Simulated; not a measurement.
# F6MoNa, BLYP: a self-consistent calculation at fixed positions

Program: an electronic-structure code (development build), plane waves with its own PAW datasets. The cell is a slab in vacuum. It was generated, and needn't be a real material.

## Input

Lengths are in Å, energies in eV and positions fractional. Keys for the starting density, mixing and convergence are left out.

```yaml
crystal:
  lattice:
    - [6.032099, 0.0, 0.0]
    - [3.064404, -4.864374, 0.0]
    - [0.0, 0.0, 15.018733]
  atoms:
    - { symbol: F, position: [0.044321, 0.52136, 0.276822] }
    - { symbol: F, position: [0.341825, 0.363855, 0.136675] }
    - { symbol: F, position: [0.349776, 0.951264, 0.142595] }
    - { symbol: F, position: [0.080374, 0.081668, 0.268835] }
    - { symbol: F, position: [0.479455, 0.089372, 0.275604] }
    - { symbol: F, position: [0.919936, 0.363982, 0.142752] }
    - { symbol: Mo, position: [0.203764, 0.225677, 0.206735] }
    - { symbol: Na, position: [0.540497, 0.562293, 0.045651] }
kpoints:
  mp_grid: { grid: [4, 4, 1], shift: [0.0, 0.5, 0.0] }
magnetization:
  spin_polarized: false
scf:
  occupations: { method: fermi_dirac, width: 0.0237 }
  lower_state_search: "off"
hamiltonian:
  pseudopotentials: { kind: paw }
  xc: blyp
basis:
  ecutwfc: 420
```

## Result

- Free energy: -11322.7366 eV per cell, -1415.3421 eV per atom (its zero depends on the PAW datasets)
- Energy extrapolated to zero smearing: -11322.7227 eV per cell
- Valence electrons: 65
- k-points at the start of the run: 8
- Spin: not polarised

Electrons near each atom are the smooth valence density's integral over a sphere (radii in Å: F 0.96, Mo 1.40, Na 1.40). The spheres may overlap, only waves up to 11 Å⁻¹ are summed, and the values aren't ionic charges.

| Atom | Electrons |
|---|---|
| F 1 | 6.78 |
| F 2 | 6.83 |
| F 3 | 6.96 |
| F 4 | 6.90 |
| F 5 | 6.81 |
| F 6 | 6.86 |
| Mo 7 | 16.51 |
| Na 8 | 8.15 |

Long-wave Fourier components of the smooth valence density, as the integral over the cell of the density times exp(-iG·r), in electrons:

| h k l | d, Å | Re | Im |
|---|---|---|---|
| 0 0 1 | 15.019 | 22.0 | -52.3 |
| 0 0 2 | 7.509 | -26.9 | -24.7 |
| 1 1 0 | 5.149 | -17.2 | -15.6 |
| 1 0 0 | 5.104 | -0.56 | -21.5 |
| 0 0 3 | 5.006 | -11.4 | 9.64 |
| 1 1 1 | 4.871 | -9.18 | 10.0 |
| 1 1 -1 | 4.871 | 12.3 | -29.1 |
| 0 1 0 | 4.864 | -3.17 | -20.9 |
| 1 0 1 | 4.832 | -28.4 | -9.84 |
| 1 0 -1 | 4.832 | 12.3 | 0.06 |
| 0 1 1 | 4.628 | -28.6 | -6.52 |
| 0 1 -1 | 4.628 | 12.0 | -1.80 |
| 1 1 2 | 4.247 | 10.2 | 5.13 |
| 1 1 -2 | 4.247 | 31.8 | -1.44 |

This state isn't known to be the ground state.
